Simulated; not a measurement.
# In4Au2Ca2, r2SCAN: a self-consistent calculation at fixed positions

Program: an electronic-structure code (development build), plane waves with its own PAW datasets. The cell is a slab in vacuum. It was generated, and needn't be a real material.

## Input

Lengths are in Å, energies in eV and positions fractional. Keys for the starting density, mixing and convergence are left out.

```yaml
crystal:
  lattice:
    - [9.656601, 0.0, 0.0]
    - [1.08403, 4.389698, 0.0]
    - [0.0, 0.0, 20.97789513]
  atoms:
    - { symbol: In, position: [0.996287, 0.405611, 0.41686959] }
    - { symbol: In, position: [0.47249, 0.678744, 0.40518841] }
    - { symbol: In, position: [0.215744, 0.789851, 0.49975994] }
    - { symbol: In, position: [0.735014, 0.505626, 0.50997154] }
    - { symbol: Au, position: [0.927146, 0.94621, 0.50346401] }
    - { symbol: Au, position: [0.296074, 0.266917, 0.416356] }
    - { symbol: Ca, position: [0.048992, 0.367678, 0.59481159] }
    - { symbol: Ca, position: [0.492345, 0.171145, 0.54338666] }
kpoints:
  mp_grid: { grid: [2, 4, 1], shift: [0.0, 0.0, 0.0] }
magnetization:
  spin_polarized: false
scf:
  occupations: { method: fermi_dirac }
  lower_state_search: "off"
hamiltonian:
  pseudopotentials: { kind: paw }
  xc: r2scan
efield:
  axis: 3
  dipole_correction: true
basis:
  ecutwfc: 500
```

## Result

- Free energy: -52417.6782 eV per cell, -6552.2098 eV per atom (its zero depends on the PAW datasets)
- Energy extrapolated to zero smearing: -52417.5919 eV per cell
- Valence electrons: 110
- k-points at the start of the run: 6
- Spin: not polarised

Electrons near each atom are the smooth valence density's integral over a sphere (radii in Å: In 1.40, Au 1.40, Ca 1.40). The spheres may overlap, only waves up to 11 Å⁻¹ are summed, and the values aren't ionic charges.

| Atom | Electrons |
|---|---|
| In 1 | 11.34 |
| In 2 | 11.34 |
| In 3 | 11.45 |
| In 4 | 11.43 |
| Au 5 | 17.88 |
| Au 6 | 17.84 |
| Ca 7 | 8.27 |
| Ca 8 | 8.28 |

Long-wave Fourier components of the smooth valence density, as the integral over the cell of the density times exp(-iG·r), in electrons:

| h k l | d, Å | Re | Im |
|---|---|---|---|
| 0 0 1 | 20.978 | -100 | -13.8 |
| 0 0 2 | 10.489 | 74.1 | 22.2 |
| 1 0 0 | 9.375 | 12.2 | -14.1 |
| 1 0 1 | 8.559 | -21.0 | 16.6 |
| 1 0 -1 | 8.559 | -3.18 | 5.01 |
| 0 0 3 | 6.993 | -41.9 | -22.1 |
| 1 0 2 | 6.990 | 27.0 | -10.9 |
| 1 0 -2 | 6.990 | -3.41 | 6.21 |
| 1 0 3 | 5.605 | -28.5 | -1.20 |
| 1 0 -3 | 5.605 | 5.85 | -14.8 |
| 0 0 4 | 5.245 | 14.0 | 13.8 |
| 2 0 0 | 4.688 | 9.90 | 14.9 |
| 1 0 4 | 4.577 | 25.7 | 15.2 |
| 1 0 -4 | 4.577 | -4.03 | 18.0 |

This state isn't known to be the ground state.
